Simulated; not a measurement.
# Mg2CrCe, r2SCAN: a self-consistent calculation at fixed positions

Program: an electronic-structure code (development build), plane waves with its own PAW datasets. The cell is a known structure type with other elements put in, then strained and with its atoms displaced. It was generated, and needn't be a real material.

## Input

Lengths are in Å, energies in eV and positions fractional. Keys for the starting density, mixing and convergence are left out.

```yaml
crystal:
  lattice:
    - [0.006742, 3.475263, 3.464132]
    - [3.484308, 0.026974, 3.4439]
    - [3.549759, 3.520482, -0.038477]
  atoms:
    - { symbol: Mg, position: [0.242047, 0.256036, 0.281024] }
    - { symbol: Mg, position: [0.727345, 0.771669, 0.762767] }
    - { symbol: Cr, position: [0.499695, 0.481137, 0.51956] }
    - { symbol: Ce, position: [0.012181, 0.994769, 0.022494] }
kpoints:
  mp_grid: { grid: [5, 5, 5], shift: [0.5, 0.0, 0.5] }
magnetization:
  spin_polarized: false
scf:
  occupations: { method: gaussian, width: 0.0865 }
  lower_state_search: standard
hamiltonian:
  pseudopotentials: { kind: paw }
  xc: r2scan
basis:
  ecutwfc: 500
```

## Result

- Free energy: -13822.1413 eV per cell, -3455.5353 eV per atom (its zero depends on the PAW datasets)
- Energy extrapolated to zero smearing: -13822.1227 eV per cell
- Valence electrons: 46
- k-points at the start of the run: 63
- Spin: not polarised

Electrons near each atom are the smooth valence density's integral over a sphere (radii in Å: Mg 1.40, Cr 1.40, Ce 1.40). The spheres may overlap, only waves up to 11 Å⁻¹ are summed, and the values aren't ionic charges.

| Atom | Electrons |
|---|---|
| Mg 1 | 9.09 |
| Mg 2 | 9.10 |
| Cr 3 | 12.93 |
| Ce 4 | 9.39 |

Long-wave Fourier components of the smooth valence density, as its integral over the cell times exp(-iG·r), in electrons:

| h k l | d, Å | Re | Im |
|---|---|---|---|
| 0 0 1 | 4.087 | -5.13 | 0.52 |
| 1 1 1 | 4.028 | -3.52 | -1.37 |
| 1 0 0 | 4.018 | -5.04 | -0.62 |
| 0 1 0 | 3.987 | -3.43 | -1.17 |
| 0 1 1 | 3.513 | 1.15 | 2.76 |
| 1 0 1 | 3.484 | 0.63 | -1.85 |
| 1 1 0 | 3.473 | 0.63 | 0.86 |
| 1 1 2 | 2.499 | 23.3 | -5.36 |
| 1 0 -1 | 2.491 | 23.6 | 4.20 |
| 0 1 -1 | 2.466 | 23.4 | 3.07 |
| 2 1 1 | 2.453 | 23.5 | -1.17 |
| 1 2 1 | 2.449 | 23.3 | -2.26 |
| 1 -1 0 | 2.449 | 23.3 | 1.08 |
| 0 1 2 | 2.137 | -4.33 | 0.12 |

This state isn't known to be the ground state.
